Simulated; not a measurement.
# Re2CuS4, r2SCAN +U: a self-consistent calculation at fixed positions

Program: an electronic-structure code (development build), plane waves with its own PAW datasets. The cell is a known structure type with other elements put in, then strained and with its atoms displaced. It was generated, and needn't be a real material.

## Input

Lengths are in Å, energies in eV and positions fractional. Keys for the starting density, mixing and convergence are left out.

```yaml
crystal:
  lattice:
    - [0.001854, 5.412821, -0.046438]
    - [5.407805, 0.001854, 0.010427]
    - [2.695083, 2.750746, -5.062475]
  atoms:
    - { symbol: Re, position: [0.496011, 0.505557, 0.000936] }
    - { symbol: Cu, position: [0.994122, 0.00053, 0.004272] }
    - { symbol: Re, position: [0.757769, 0.250316, 0.500124] }
    - { symbol: S, position: [0.381997, 0.418651, 0.736114] }
    - { symbol: S, position: [0.584737, 0.122627, 0.270137] }
    - { symbol: S, position: [0.872951, 0.856357, 0.728025] }
    - { symbol: S, position: [0.142887, 0.604182, 0.274826] }
kpoints:
  mp_grid: { grid: [4, 4, 4], shift: [0.0, 0.5, 0.5] }
magnetization:
  spin_polarized: true
scf:
  occupations: { method: methfessel_paxton, width: 0.0174 }
hamiltonian:
  pseudopotentials: { kind: paw }
  xc: r2scan
  hubbard:
    projectors: all-electron-ortho-atomic
    sites:
      - { species: Cu, l: d, u_eff: 5.43 }
      - { species: Re, l: d, u_eff: 2.61 }
basis:
  ecutwfc: 500
```

## Result

- Free energy: -32010.1685 eV per cell, -4572.8812 eV per atom (its zero depends on the PAW datasets)
- Energy extrapolated to zero smearing: -32010.1685 eV per cell
- Valence electrons: 73
- k-points at the start of the run: 32
- Spin: collinear
- Total spin moment of the cell: about 1.0 μB

Electrons near each atom are the smooth valence density's integral over a sphere (radii in Å: Re 1.40, Cu 1.40, S 1.32). The spheres may overlap, only waves up to 11 Å⁻¹ are summed, and the values aren't ionic charges. The spin moments are the program's own, from other spheres that don't overlap.

| Atom | Electrons | Spin moment, μB |
|---|---|---|
| Re 1 | 14.01 | -0.43 |
| Cu 2 | 18.35 | 0.00 |
| Re 3 | 13.75 | 1.12 |
| S 4 | 5.52 | -0.04 |
| S 5 | 5.52 | -0.04 |
| S 6 | 5.63 | -0.04 |
| S 7 | 5.66 | -0.04 |

Long-wave Fourier components of the smooth valence density, as its integral over the cell times exp(-iG·r), in electrons:

| h k l | d, Å | Re | Im |
|---|---|---|---|
| 0 0 1 | 5.044 | 14.8 | -0.49 |
| 1 0 1 | 4.804 | 3.38 | -10.6 |
| 0 1 0 | 4.774 | 3.94 | -10.3 |
| 0 1 1 | 4.758 | 3.87 | 10.3 |
| 1 0 0 | 4.735 | 4.75 | 10.8 |
| 1 1 1 | 3.827 | 16.1 | 0.36 |
| 1 -1 0 | 3.824 | 16.0 | 2.21 |
| 1 -1 1 | 3.069 | 31.4 | 10.8 |
| 1 1 2 | 3.063 | 31.4 | -11.4 |
| 1 1 0 | 3.035 | 31.0 | 10.4 |
| 1 -1 -1 | 3.026 | 31.6 | -9.19 |
| 1 0 2 | 2.878 | 8.05 | 7.85 |
| 0 1 -1 | 2.861 | 7.48 | 8.63 |
| 0 1 2 | 2.851 | 7.52 | -8.85 |

This state isn't known to be the ground state.
